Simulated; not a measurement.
# O6Ba2B2Ca, a composed functional: a self-consistent calculation at fixed positions

Program: an electronic-structure code (development build), plane waves with its own PAW datasets. The cell is a slab in vacuum. It was generated, and needn't be a real material.

## Input

Lengths are in Å, energies in eV and positions fractional. Keys for the starting density, mixing and convergence are left out.

```yaml
crystal:
  lattice:
    - [8.6069, 0.0, 0.0]
    - [0.13033, -5.57119, 0.0]
    - [0.0, 0.0, 19.39723548]
  atoms:
    - { symbol: O, position: [0.075037, 0.257698, 0.53059696] }
    - { symbol: O, position: [0.464091, 0.080101, 0.54202115] }
    - { symbol: Ba, position: [0.364679, 0.367254, 0.43820678] }
    - { symbol: Ba, position: [0.789947, 0.442973, 0.47132228] }
    - { symbol: O, position: [0.031405, 0.638146, 0.54093981] }
    - { symbol: O, position: [0.369141, 0.871693, 0.44636468] }
    - { symbol: O, position: [0.53686, 0.640286, 0.53242715] }
    - { symbol: O, position: [0.820708, 0.914765, 0.43986404] }
    - { symbol: B, position: [0.110648, 0.440828, 0.56179323] }
    - { symbol: B, position: [0.449271, 0.887544, 0.49633555] }
    - { symbol: Ca, position: [0.083019, 0.914986, 0.44215214] }
kpoints:
  mp_grid: { grid: [2, 3, 1], shift: [0.0, 0.5, 0.0] }
magnetization:
  spin_polarized: false
scf:
  occupations: { method: fermi_dirac, width: 0.0126 }
  lower_state_search: "off"
hamiltonian:
  pseudopotentials: { kind: paw }
  xc:
    exchange: { pbe: { weight: 1.0, kappa: 0.669, mu: 0.2284 } }
    correlation: pbe
efield:
  axis: 3
  dipole_correction: true
basis:
  ecutwfc: 420
```

## Result

- Free energy: -17444.8613 eV per cell, -1585.8965 eV per atom (its zero depends on the PAW datasets)
- Energy extrapolated to zero smearing: -17444.8613 eV per cell
- Valence electrons: 72
- k-points at the start of the run: 4
- Spin: not polarised

Electrons near each atom are the smooth valence density's integral over a sphere (radii in Å: O 0.95, Ba 1.40, B 1.15, Ca 1.40). The spheres may overlap, only waves up to 11 Å⁻¹ are summed, and the values aren't ionic charges.

| Atom | Electrons |
|---|---|
| O 1 | 5.91 |
| O 2 | 5.69 |
| Ba 3 | 7.36 |
| Ba 4 | 7.33 |
| O 5 | 5.78 |
| O 6 | 6.02 |
| O 7 | 5.50 |
| O 8 | 5.46 |
| B 9 | 5.00 |
| B 10 | 5.35 |
| Ca 11 | 8.46 |

Long-wave Fourier components of the smooth valence density, as the integral over the cell of the density times exp(-iG·r), in electrons:

| h k l | d, Å | Re | Im |
|---|---|---|---|
| 0 0 1 | 19.397 | -67.8 | -6.33 |
| 0 0 2 | 9.699 | 56.2 | 10.6 |
| 1 0 0 | 8.604 | 1.67 | -7.51 |
| 1 0 1 | 7.865 | -1.80 | 6.54 |
| 1 0 -1 | 7.865 | -1.16 | 7.05 |
| 0 0 3 | 6.466 | -40.0 | -11.8 |
| 1 0 2 | 6.436 | 1.33 | -4.34 |
| 1 0 -2 | 6.436 | 0.62 | -5.40 |
| 0 1 0 | 5.571 | 2.28 | 4.85 |
| 0 1 1 | 5.355 | -0.18 | -8.47 |
| 0 1 -1 | 5.355 | -3.64 | -0.66 |
| 1 0 3 | 5.169 | -0.23 | 1.47 |
| 1 0 -3 | 5.169 | -0.29 | 3.15 |
| 0 0 4 | 4.849 | 22.6 | 9.79 |

This state isn't known to be the ground state.
